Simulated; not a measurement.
# H2Al2Sr, r2SCAN: a self-consistent calculation at fixed positions

Program: an electronic-structure code (development build), plane waves with its own PAW datasets. The cell is strained, with displaced atoms. It was generated, and needn't be a real material.

## Input

Lengths are in Å, energies in eV and positions fractional. Keys for the starting density, mixing and convergence are left out.

```yaml
crystal:
  lattice:
    - [2.308474, 3.937058, 0.058588]
    - [-2.348189, 3.959988, 0.035138]
    - [0.024466, 0.056458, 4.697753]
  atoms:
    - { symbol: H, position: [0.310999, 0.350877, 0.074759] }
    - { symbol: H, position: [0.683034, 0.655487, 0.891651] }
    - { symbol: Al, position: [0.320912, 0.352614, 0.466155] }
    - { symbol: Al, position: [0.641927, 0.694187, 0.557434] }
    - { symbol: Sr, position: [0.999717, 0.028982, 0.013163] }
kpoints:
  mp_grid: { grid: [5, 5, 4], shift: [0.0, 0.5, 0.5] }
magnetization:
  spin_polarized: false
scf:
  occupations: { method: fermi_dirac, width: 0.0135 }
  lower_state_search: "off"
hamiltonian:
  pseudopotentials: { kind: paw }
  xc: r2scan
basis:
  ecutwfc: 500
```

## Result

- Free energy: -4669.4985 eV per cell, -933.8997 eV per atom (its zero depends on the PAW datasets)
- Energy extrapolated to zero smearing: -4669.4985 eV per cell
- Valence electrons: 18
- k-points at the start of the run: 50
- Spin: not polarised

Electrons near each atom are the smooth valence density's integral over a sphere (radii in Å: H 0.66, Al 1.40, Sr 1.40). The spheres may overlap, only waves up to 11 Å⁻¹ are summed, and the values aren't ionic charges.

| Atom | Electrons |
|---|---|
| H 1 | 0.65 |
| H 2 | 0.71 |
| Al 3 | 2.08 |
| Al 4 | 2.25 |
| Sr 5 | 7.99 |

Long-wave Fourier components of the smooth valence density, as its integral over the cell times exp(-iG·r), in electrons:

| h k l | d, Å | Re | Im |
|---|---|---|---|
| 0 0 1 | 4.697 | 5.18 | -0.19 |
| 0 1 0 | 4.029 | 3.87 | -0.92 |
| 1 0 0 | 3.993 | 4.15 | -0.14 |
| 1 1 0 | 3.947 | 3.88 | -1.08 |
| 1 0 1 | 3.074 | 3.75 | -0.55 |
| 0 1 1 | 3.063 | 3.35 | -1.41 |
| 1 1 1 | 3.058 | 5.37 | -1.30 |
| 0 1 -1 | 3.053 | 5.40 | -0.53 |
| 1 0 -1 | 3.011 | 5.62 | 0.53 |
| 1 1 -1 | 2.987 | 3.39 | -0.29 |
| 0 0 2 | 2.348 | 3.93 | -0.45 |
| 1 -1 0 | 2.328 | 4.23 | 0.60 |
| 1 2 0 | 2.301 | 3.97 | -1.09 |
| 2 1 0 | 2.281 | 4.01 | -0.53 |

This state isn't known to be the ground state.
